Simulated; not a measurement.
# Y2Si2O7, PBE: a self-consistent calculation at fixed positions

Program: an electronic-structure code (development build), plane waves with its own PAW datasets. The cell is strained, with displaced atoms. It was generated, and needn't be a real material. It carries a charge of +2 e.

## Input

Lengths are in Å, energies in eV and positions fractional. Keys for the starting density, mixing and convergence are left out.

```yaml
crystal:
  lattice:
    - [3.622355, 4.557288, -0.033096]
    - [3.563705, -4.512335, 0.02867]
    - [1.005971, 0.038114, -4.737245]
  atoms:
    - { symbol: "Y", position: [0.302108, 0.694642, 0.018853] }
    - { symbol: "Y", position: [0.698476, 0.306112, 0.008514] }
    - { symbol: Si, position: [0.211903, 0.215412, 0.599553] }
    - { symbol: Si, position: [0.787631, 0.786658, 0.4098] }
    - { symbol: O, position: [0.991596, 0.006943, 0.50358] }
    - { symbol: O, position: [0.377496, 0.365678, 0.303602] }
    - { symbol: O, position: [0.635137, 0.639681, 0.70836] }
    - { symbol: O, position: [0.373395, 0.098271, 0.788979] }
    - { symbol: O, position: [0.915882, 0.62533, 0.220797] }
    - { symbol: O, position: [0.61593, 0.913343, 0.237025] }
    - { symbol: O, position: [0.075066, 0.379844, 0.769809] }
kpoints:
  mp_grid: { grid: [3, 3, 4], shift: [0.0, 0.0, 0.0] }
magnetization:
  spin_polarized: false
scf:
  occupations: { method: fermi_dirac }
  lower_state_search: "off"
hamiltonian:
  pseudopotentials: { kind: paw }
  xc: pbe
total_charge: 2
basis:
  ecutwfc: 420
```

## Result

- Free energy: -12968.7762 eV per cell, -1178.9797 eV per atom (its zero depends on the PAW datasets)
- Energy extrapolated to zero smearing: -12968.6011 eV per cell
- Valence electrons: 70
- k-points at the start of the run: 19
- Spin: not polarised

Electrons near each atom are the smooth valence density's integral over a sphere (radii in Å: Y 1.40, Si 1.40, O 0.95). The spheres may overlap, only waves up to 11 Å⁻¹ are summed, and the values aren't ionic charges.

| Atom | Electrons |
|---|---|
| Y 1 | 8.63 |
| Y 2 | 8.69 |
| Si 3 | 7.03 |
| Si 4 | 7.04 |
| O 5 | 5.77 |
| O 6 | 5.73 |
| O 7 | 5.72 |
| O 8 | 5.73 |
| O 9 | 5.77 |
| O 10 | 5.73 |
| O 11 | 5.76 |

Long-wave Fourier components of the smooth valence density, as the integral over the cell of the density times exp(-iG·r), in electrons:

| h k l | d, Å | Re | Im |
|---|---|---|---|
| 1 0 0 | 5.581 | -4.55 | 0.65 |
| 0 1 0 | 5.529 | -4.98 | -0.34 |
| 0 0 1 | 4.736 | 6.46 | -1.05 |
| 1 -1 0 | 4.534 | 2.97 | -0.03 |
| 1 0 1 | 3.967 | -1.58 | 0.72 |
| 0 1 1 | 3.910 | -0.65 | 0.22 |
| 1 1 0 | 3.514 | -5.60 | -0.01 |
| 0 1 -1 | 3.349 | -13.6 | 0.06 |
| 1 0 -1 | 3.337 | -12.1 | -1.61 |
| 1 -1 1 | 3.298 | -19.2 | -0.20 |
| 1 -1 -1 | 3.253 | -18.6 | -2.76 |
| 1 1 1 | 3.154 | 18.7 | -1.83 |
| 2 0 0 | 2.791 | 0.01 | 0.80 |
| 2 -1 0 | 2.787 | 3.83 | 0.65 |

This state isn't known to be the ground state.
